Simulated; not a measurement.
# Pd5Sr, LDA: a self-consistent calculation at fixed positions

Program: an electronic-structure code (development build), plane waves with its own PAW datasets. The cell is strained, with displaced atoms. It was generated, and needn't be a real material.

## Input

Lengths are in Å, energies in eV and positions fractional. Keys for the starting density, mixing and convergence are left out.

```yaml
crystal:
  lattice:
    - [2.636305, 4.554195, -0.001463]
    - [-2.626394, 4.548474, 0.003905]
    - [-0.00438, 0.00115, 4.290684]
  atoms:
    - { symbol: Pd, position: [0.380336, 0.329321, 0.974145], spin: 1, spin_axis: [0.12126, 0.33573, 0.93412] }
    - { symbol: Pd, position: [0.704567, 0.644342, 0.042961], spin: 1, spin_axis: [0.10868, 0.95468, 0.2771] }
    - { symbol: Pd, position: [0.486446, 0.451118, 0.541883], spin: 1, spin_axis: [0.18956, -0.97682, -0.09949] }
    - { symbol: Pd, position: [0.445795, 0.036599, 0.449669], spin: 1, spin_axis: [0.96989, 0.16881, -0.17552] }
    - { symbol: Pd, position: [0.022439, 0.419516, 0.465647], spin: 1, spin_axis: [-0.56072, 0.77935, -0.27964] }
    - { symbol: Sr, position: [0.982981, 0.954115, 0.943222] }
kpoints:
  mp_grid: { grid: [4, 4, 4], shift: [0.0, 0.5, 0.0] }
magnetization:
  noncollinear: true
  spin_orbit: false
scf:
  occupations: { method: fermi_dirac }
hamiltonian:
  pseudopotentials: { kind: paw }
  xc: lda
basis:
  ecutwfc: 420
```

## Result

- Free energy: -37664.9682 eV per cell, -6277.4947 eV per atom (its zero depends on the PAW datasets)
- Energy extrapolated to zero smearing: -37664.8748 eV per cell
- Valence electrons: 100
- k-points at the start of the run: 64
- Spin: spinor wavefunctions, with every site's spin moment under 0.01 μB

Electrons near each atom are the smooth valence density's integral over a sphere (radii in Å: Pd 1.40, Sr 1.40). The spheres may overlap, only waves up to 11 Å⁻¹ are summed, and the values aren't ionic charges.

| Atom | Electrons |
|---|---|
| Pd 1 | 17.92 |
| Pd 2 | 17.49 |
| Pd 3 | 17.94 |
| Pd 4 | 17.96 |
| Pd 5 | 17.89 |
| Sr 6 | 8.21 |

Long-wave Fourier components of the smooth valence density, as its integral over the cell times exp(-iG·r), in electrons:

| h k l | d, Å | Re | Im |
|---|---|---|---|
| 1 0 0 | 4.560 | -22.1 | -3.41 |
| 0 1 0 | 4.552 | -22.2 | -14.3 |
| 1 1 0 | 4.551 | -20.8 | 3.65 |
| 0 0 1 | 4.291 | -7.33 | -3.03 |
| 1 0 -1 | 3.127 | 0.40 | 10.9 |
| 0 1 1 | 3.125 | 4.37 | 10.1 |
| 1 1 1 | 3.123 | -1.62 | 16.7 |
| 1 0 1 | 3.123 | 6.17 | 9.00 |
| 1 1 -1 | 3.121 | 13.7 | -7.12 |
| 0 1 -1 | 3.119 | -0.85 | 13.5 |
| 1 -1 0 | 2.631 | 16.2 | -9.41 |
| 2 1 0 | 2.631 | 11.8 | -9.68 |
| 1 2 0 | 2.626 | 11.8 | 2.78 |
| 2 0 0 | 2.280 | 20.1 | 9.23 |

This state isn't known to be the ground state.
